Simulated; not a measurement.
# Ce2BiF2, PBE with spin-orbit coupling: a self-consistent calculation at fixed positions

Program: an electronic-structure code (development build), plane waves with its own PAW datasets. The cell is a known structure type with other elements put in, at an estimated volume. It was generated, and needn't be a real material.

## Input

Lengths are in Å, energies in eV and positions fractional. Keys for the starting density, mixing and convergence are left out.

```yaml
crystal:
  lattice:
    - [0.0, 4.148913, 0.0]
    - [4.148913, 0.0, 0.0]
    - [2.074456, 2.074456, -7.063642]
  atoms:
    - { symbol: Ce, position: [0.344, 0.344, 0.312], spin: 1, spin_axis: [0.27122, 0.27122, -0.92352] }
    - { symbol: Ce, position: [0.656, 0.656, 0.688], spin: -1, spin_axis: [0.27122, 0.27122, -0.92352] }
    - { symbol: Bi, position: [0.0, 0.0, 0.0] }
    - { symbol: F, position: [0.25, 0.75, 0.5] }
    - { symbol: F, position: [0.75, 0.25, 0.5] }
kpoints:
  mp_grid: { grid: [5, 5, 3], shift: [0.0, 0.0, 0.5] }
magnetization:
  noncollinear: true
  spin_orbit: true
scf:
  occupations: { method: fermi_dirac }
hamiltonian:
  pseudopotentials: { kind: paw_fr }
  xc: pbe
basis:
  ecutwfc: 420
```

## Result

- Free energy: -27223.8785 eV per cell, -5444.7757 eV per atom (its zero depends on the PAW datasets)
- Energy extrapolated to zero smearing: -27223.6673 eV per cell
- Valence electrons: 53
- k-points at the start of the run: 75 (the crystal's symmetry wasn't imposed)
- Spin: spinor wavefunctions
- Total spin moment of the cell: about (0.0, 0.0, 2.9) μB

Electrons near each atom are the smooth valence density's integral over a sphere (radii in Å: Ce 1.40, Bi 1.40, F 0.96). The spheres may overlap, only waves up to 11 Å⁻¹ are summed, and the values aren't ionic charges. The spin moments are the program's own, under a smooth weight round each atom that overlaps its neighbours', so an atom can show some of a neighbour's spin and they needn't add up to the total.

| Atom | Electrons | Spin moment (x, y, z), μB |
|---|---|---|
| Ce 1 | 9.34 | 0.00, 0.00, 1.09 |
| Ce 2 | 9.34 | 0.00, 0.00, 1.09 |
| Bi 3 | 12.93 | 0.00, 0.00, -0.02 |
| F 4 | 6.74 | 0.00, 0.00, 0.06 |
| F 5 | 6.74 | 0.00, 0.00, 0.06 |

Long-wave Fourier components of the smooth valence density, as its integral over the cell times exp(-iG·r), in electrons:

| h k l | d, Å | Re | Im |
|---|---|---|---|
| 0 0 1 | 7.064 | -7.40 | 0.00 |
| 0 1 0 | 3.981 | 2.80 | 0.00 |
| 1 0 0 | 3.981 | 2.80 | 0.00 |
| 0 1 1 | 3.981 | 2.80 | 0.00 |
| 1 0 1 | 3.981 | 2.80 | 0.00 |
| 0 0 2 | 3.532 | 12.6 | 0.00 |
| 0 1 -1 | 3.113 | 17.9 | 0.00 |
| 1 0 -1 | 3.113 | 17.9 | 0.00 |
| 0 1 2 | 3.113 | 17.9 | 0.00 |
| 1 0 2 | 3.113 | 17.9 | 0.00 |
| 1 -1 0 | 2.934 | 5.98 | 0.00 |
| 1 1 1 | 2.934 | 5.98 | 0.00 |
| 1 1 0 | 2.709 | 14.2 | 0.00 |
| 1 -1 1 | 2.709 | 14.2 | 0.00 |

This state isn't known to be the ground state. An open f shell has many self-consistent states, and a run often ends in a higher one.
